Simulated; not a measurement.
# Cd2Hg2O4C3Hf2, revPBE: a self-consistent calculation at fixed positions

Program: an electronic-structure code (development build), plane waves with its own PAW datasets. The cell is a stack of two films. It was generated, and needn't be a real material.

## Input

Lengths are in Å, energies in eV and positions fractional. Keys for the starting density, mixing and convergence are left out.

```yaml
crystal:
  lattice:
    - [6.668531, 0.153471, 0.192587]
    - [-0.970025, -3.226042, -0.018697]
    - [0.258593, -0.01877, 8.899912]
  atoms:
    - { symbol: Cd, position: [0.583302, 0.419047, 0.1456] }
    - { symbol: Cd, position: [0.807531, 0.017081, 0.44114] }
    - { symbol: Hg, position: [0.101227, 0.404046, 0.144969] }
    - { symbol: Hg, position: [0.297051, 0.985917, 0.442626] }
    - { symbol: O, position: [0.826046, 0.025532, 0.181652] }
    - { symbol: O, position: [0.047523, 0.60591, 0.484635] }
    - { symbol: O, position: [0.358474, 0.79173, 0.114186] }
    - { symbol: O, position: [0.578765, 0.396565, 0.402098] }
    - { symbol: C, position: [0.96257, 0.849239, 0.873966] }
    - { symbol: C, position: [0.622571, 0.187951, 0.867711] }
    - { symbol: C, position: [0.326028, 0.514172, 0.873034] }
    - { symbol: Hf, position: [0.311162, 0.026228, 0.755772] }
    - { symbol: Hf, position: [0.870727, 0.30766, 0.704222] }
kpoints:
  mp_grid: { grid: [3, 6, 2], shift: [0.5, 0.5, 0.0] }
magnetization:
  spin_polarized: false
scf:
  occupations: { method: fermi_dirac }
  lower_state_search: "off"
hamiltonian:
  pseudopotentials: { kind: paw }
  xc: revpbe
basis:
  ecutwfc: 420
```

## Result

- Free energy: -78640.9164 eV per cell, -6049.3013 eV per atom (its zero depends on the PAW datasets)
- Energy extrapolated to zero smearing: -78640.8495 eV per cell
- Valence electrons: 168
- k-points at the start of the run: 18
- Spin: not polarised

Electrons near each atom are the smooth valence density's integral over a sphere (radii in Å: Cd 1.40, Hg 1.40, O 0.95, C 1.06, Hf 1.40). The spheres may overlap, only waves up to 11 Å⁻¹ are summed, and the values aren't ionic charges.

| Atom | Electrons |
|---|---|
| Cd 1 | 18.75 |
| Cd 2 | 18.93 |
| Hg 3 | 19.25 |
| Hg 4 | 19.26 |
| O 5 | 5.71 |
| O 6 | 5.83 |
| O 7 | 5.74 |
| O 8 | 5.66 |
| C 9 | 3.38 |
| C 10 | 3.45 |
| C 11 | 3.73 |
| Hf 12 | 24.62 |
| Hf 13 | 24.25 |

Long-wave Fourier components of the smooth valence density, as its integral over the cell times exp(-iG·r), in electrons:

| h k l | d, Å | Re | Im |
|---|---|---|---|
| 0 0 1 | 8.889 | -13.9 | -0.02 |
| 1 0 0 | 6.334 | 5.88 | -4.44 |
| 1 0 1 | 5.303 | -2.61 | 0.80 |
| 1 0 -1 | 5.025 | -16.7 | -16.5 |
| 0 0 2 | 4.444 | -19.4 | -13.4 |
| 1 0 2 | 3.740 | 3.94 | -5.61 |
| 1 0 -2 | 3.545 | -6.20 | 10.1 |
| 1 -1 0 | 3.299 | -24.2 | -8.93 |
| 0 1 0 | 3.203 | 13.8 | -30.8 |
| 2 0 0 | 3.167 | -20.8 | 25.0 |
| 1 -1 1 | 3.117 | 22.5 | -16.2 |
| 1 -1 -1 | 3.070 | -6.34 | 24.4 |
| 2 0 1 | 3.039 | -20.3 | -35.7 |
| 0 1 1 | 3.019 | -17.6 | 16.0 |

This state isn't known to be the ground state.
